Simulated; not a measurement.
# Pt5Sr, PBE: a self-consistent calculation at fixed positions

Program: an electronic-structure code (development build), plane waves with its own PAW datasets. The cell is strained, with displaced atoms. It was generated, and needn't be a real material.

## Input

Lengths are in Å, energies in eV and positions fractional. Keys for the starting density, mixing and convergence are left out.

```yaml
crystal:
  lattice:
    - [5.267512, 0.017895, 0.107925]
    - [-2.618259, 4.896443, -0.056597]
    - [0.087268, -0.00246, 4.457437]
  atoms:
    - { symbol: Pt, position: [0.547786, 0.010634, 0.447644] }
    - { symbol: Pt, position: [0.587864, 0.565248, 0.480232] }
    - { symbol: Pt, position: [0.021596, 0.533993, 0.494857] }
    - { symbol: Pt, position: [0.322861, 0.6874, 0.041968] }
    - { symbol: Pt, position: [0.652725, 0.324048, 0.988469] }
    - { symbol: Sr, position: [0.973407, 0.999137, 0.043031] }
kpoints:
  mp_grid: { grid: [4, 4, 4], shift: [0.0, 0.0, 0.0] }
magnetization:
  spin_polarized: false
scf:
  occupations: { method: fermi_dirac }
  lower_state_search: "off"
hamiltonian:
  pseudopotentials: { kind: paw }
  xc: pbe
basis:
  ecutwfc: 420
```

## Result

- Free energy: -66160.4161 eV per cell, -11026.7360 eV per atom (its zero depends on the PAW datasets)
- Energy extrapolated to zero smearing: -66160.3347 eV per cell
- Valence electrons: 100
- k-points at the start of the run: 36
- Spin: not polarised

Electrons near each atom are the smooth valence density's integral over a sphere (radii in Å: Pt 1.40, Sr 1.40). The spheres may overlap, only waves up to 11 Å⁻¹ are summed, and the values aren't ionic charges.

| Atom | Electrons |
|---|---|
| Pt 1 | 17.15 |
| Pt 2 | 17.18 |
| Pt 3 | 17.20 |
| Pt 4 | 17.15 |
| Pt 5 | 17.02 |
| Sr 6 | 8.17 |

Long-wave Fourier components of the smooth valence density, as its integral over the cell times exp(-iG·r), in electrons:

| h k l | d, Å | Re | Im |
|---|---|---|---|
| 0 1 0 | 4.905 | -18.3 | 8.48 |
| 1 0 0 | 4.652 | -19.6 | 9.94 |
| 1 -1 0 | 4.626 | -23.6 | -0.56 |
| 0 0 1 | 4.455 | -7.21 | -11.3 |
| 0 1 -1 | 3.300 | 2.36 | -3.69 |
| 0 1 1 | 3.296 | 10.4 | -9.06 |
| 1 0 1 | 3.275 | 0.64 | -3.53 |
| 1 -1 1 | 3.268 | 6.68 | 1.86 |
| 1 0 -1 | 3.163 | 3.21 | -11.2 |
| 1 -1 -1 | 3.153 | -1.20 | -3.80 |
| 1 1 0 | 2.786 | 10.9 | 0.41 |
| 1 -2 0 | 2.770 | 13.4 | 5.46 |
| 2 -1 0 | 2.632 | 13.4 | 6.62 |
| 0 2 0 | 2.453 | 14.5 | -10.2 |

This state isn't known to be the ground state.
